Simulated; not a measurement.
# Co5Dy, a composed functional: a self-consistent calculation at fixed positions

Program: an electronic-structure code (development build), plane waves with its own PAW datasets. The cell is a known structure type with other elements put in, then strained and with its atoms displaced. It was generated, and needn't be a real material.

## Input

Lengths are in Å, energies in eV and positions fractional. Keys for the starting density, mixing and convergence are left out.

```yaml
crystal:
  lattice:
    - [2.431564, 4.000766, 0.057488]
    - [-2.4116, 3.98924, 0.027608]
    - [0.024961, 0.041042, 4.112763]
  atoms:
    - { symbol: Co, position: [0.507411, 0.487774, 0.520452] }
    - { symbol: Co, position: [0.461692, 0.976664, 0.502439] }
    - { symbol: Co, position: [0.987446, 0.443534, 0.492884] }
    - { symbol: Co, position: [0.30558, 0.324665, 0.960833] }
    - { symbol: Co, position: [0.677658, 0.662409, 0.948944] }
    - { symbol: Dy, position: [0.000398, 0.986892, 0.00988] }
kpoints:
  mp_grid: { grid: [4, 4, 5], shift: [0.0, 0.0, 0.5] }
magnetization:
  spin_polarized: false
scf:
  occupations: { method: gaussian, width: 0.0462 }
  lower_state_search: standard
hamiltonian:
  pseudopotentials: { kind: paw }
  xc: { exchange: r2scan, correlation: pbe }
basis:
  ecutwfc: 500
```

## Result

- Free energy: -36263.6342 eV per cell, -6043.9390 eV per atom (its zero depends on the PAW datasets)
- Energy extrapolated to zero smearing: -36263.6292 eV per cell
- Valence electrons: 105
- k-points at the start of the run: 42
- Spin: not polarised

Electrons near each atom are the smooth valence density's integral over a sphere (radii in Å: Co 1.39, Dy 1.40). The spheres may overlap, only waves up to 11 Å⁻¹ are summed, and the values aren't ionic charges.

| Atom | Electrons |
|---|---|
| Co 1 | 17.19 |
| Co 2 | 17.11 |
| Co 3 | 17.16 |
| Co 4 | 16.98 |
| Co 5 | 17.09 |
| Dy 6 | 18.00 |

Long-wave Fourier components of the smooth valence density, as its integral over the cell times exp(-iG·r), in electrons:

| h k l | d, Å | Re | Im |
|---|---|---|---|
| 1 0 0 | 4.150 | -9.99 | -2.27 |
| 0 1 0 | 4.133 | -12.4 | -3.33 |
| 0 0 1 | 4.112 | -0.18 | 8.53 |
| 1 1 0 | 3.994 | -14.3 | -11.4 |
| 1 0 1 | 2.952 | 14.4 | -5.27 |
| 0 1 1 | 2.915 | 11.6 | -1.33 |
| 0 1 -1 | 2.914 | 12.9 | 8.83 |
| 1 1 1 | 2.895 | 8.99 | 6.31 |
| 1 0 -1 | 2.890 | 15.6 | 6.48 |
| 1 1 -1 | 2.836 | 6.95 | 12.2 |
| 1 -1 0 | 2.421 | 21.8 | -0.01 |
| 2 1 0 | 2.338 | 19.2 | 5.07 |
| 1 2 0 | 2.329 | 18.6 | 5.49 |
| 1 -1 1 | 2.098 | 37.9 | 5.47 |

This state isn't known to be the ground state.
